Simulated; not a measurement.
# Ba2YCu4O8, a composed functional: a self-consistent calculation at fixed positions

Program: an electronic-structure code (development build), plane waves with its own PAW datasets. The cell is a slab in vacuum. It was generated, and needn't be a real material.

## Input

Lengths are in Å, energies in eV and positions fractional. Keys for the starting density, mixing and convergence are left out.

```yaml
crystal:
  lattice:
    - [13.829814, 0.0, 0.0]
    - [0.260265, -3.817894, 0.0]
    - [0.0, 0.0, 19.07518483]
  atoms:
    - { symbol: Ba, position: [0.29085, 0.379216, 0.5404946] }
    - { symbol: Ba, position: [0.740523, 0.638184, 0.55352045] }
    - { symbol: "Y", position: [0.990963, 0.547513, 0.55439488] }
    - { symbol: Cu, position: [0.426624, 0.807734, 0.44688959] }
    - { symbol: Cu, position: [0.574842, 0.214998, 0.45653547] }
    - { symbol: Cu, position: [0.129447, 0.952813, 0.4516586] }
    - { symbol: Cu, position: [0.873299, 0.04959, 0.4500703] }
    - { symbol: O, position: [0.279463, 0.834553, 0.44704603] }
    - { symbol: O, position: [0.702296, 0.170381, 0.44947335] }
    - { symbol: O, position: [0.095437, 0.958413, 0.5480104] }
    - { symbol: O, position: [0.904155, 0.03573, 0.5510075] }
    - { symbol: O, position: [0.114898, 0.481586, 0.44949806] }
    - { symbol: O, position: [0.888065, 0.578677, 0.45174753] }
    - { symbol: O, position: [0.429709, 0.299962, 0.44560512] }
    - { symbol: O, position: [0.559435, 0.719157, 0.45912171] }
kpoints:
  mp_grid: { grid: [2, 5, 1], shift: [0.0, 0.0, 0.0] }
magnetization:
  spin_polarized: false
scf:
  occupations: { method: fermi_dirac, width: 0.0284 }
  lower_state_search: "off"
hamiltonian:
  pseudopotentials: { kind: paw }
  xc: { exchange: { slater: 0.58, b88: 0.42 }, correlation: pbe }
efield:
  axis: 3
  dipole_correction: true
  amplitude: -0.089
basis:
  ecutwfc: 420
```

## Result

- Free energy: -46141.8560 eV per cell, -3076.1237 eV per atom (its zero depends on the PAW datasets)
- Energy extrapolated to zero smearing: -46141.8417 eV per cell
- Valence electrons: 155
- k-points at the start of the run: 6
- Spin: not polarised

Electrons near each atom are the smooth valence density's integral over a sphere (radii in Å: Ba 1.40, Y 1.40, Cu 1.40, O 0.95). The spheres may overlap, only waves up to 11 Å⁻¹ are summed, and the values aren't ionic charges.

| Atom | Electrons |
|---|---|
| Ba 1 | 7.40 |
| Ba 2 | 7.36 |
| Y 3 | 8.99 |
| Cu 4 | 19.23 |
| Cu 5 | 19.39 |
| Cu 6 | 19.01 |
| Cu 7 | 18.88 |
| O 8 | 5.49 |
| O 9 | 5.51 |
| O 10 | 5.57 |
| O 11 | 5.62 |
| O 12 | 5.52 |
| O 13 | 5.58 |
| O 14 | 5.58 |
| O 15 | 5.58 |

Long-wave Fourier components of the smooth valence density, as its integral over the cell times exp(-iG·r), in electrons:

| h k l | d, Å | Re | Im |
|---|---|---|---|
| 0 0 1 | 19.075 | -146 | -21.1 |
| 1 0 0 | 13.798 | 5.20 | 0.19 |
| 1 0 1 | 11.180 | -6.54 | 9.06 |
| 1 0 -1 | 11.180 | -2.71 | -9.34 |
| 0 0 2 | 9.538 | 121 | 40.1 |
| 1 0 2 | 7.846 | 6.28 | -16.8 |
| 1 0 -2 | 7.846 | -0.10 | 16.9 |
| 2 0 0 | 6.899 | 17.9 | 3.08 |
| 2 0 1 | 6.488 | -17.1 | -7.70 |
| 2 0 -1 | 6.488 | -17.0 | 2.72 |
| 0 0 3 | 6.358 | -84.4 | -55.0 |
| 1 0 3 | 5.775 | -4.54 | 21.7 |
| 1 0 -3 | 5.775 | 2.42 | -22.0 |
| 2 0 2 | 5.590 | 14.9 | 10.5 |

This state isn't known to be the ground state.
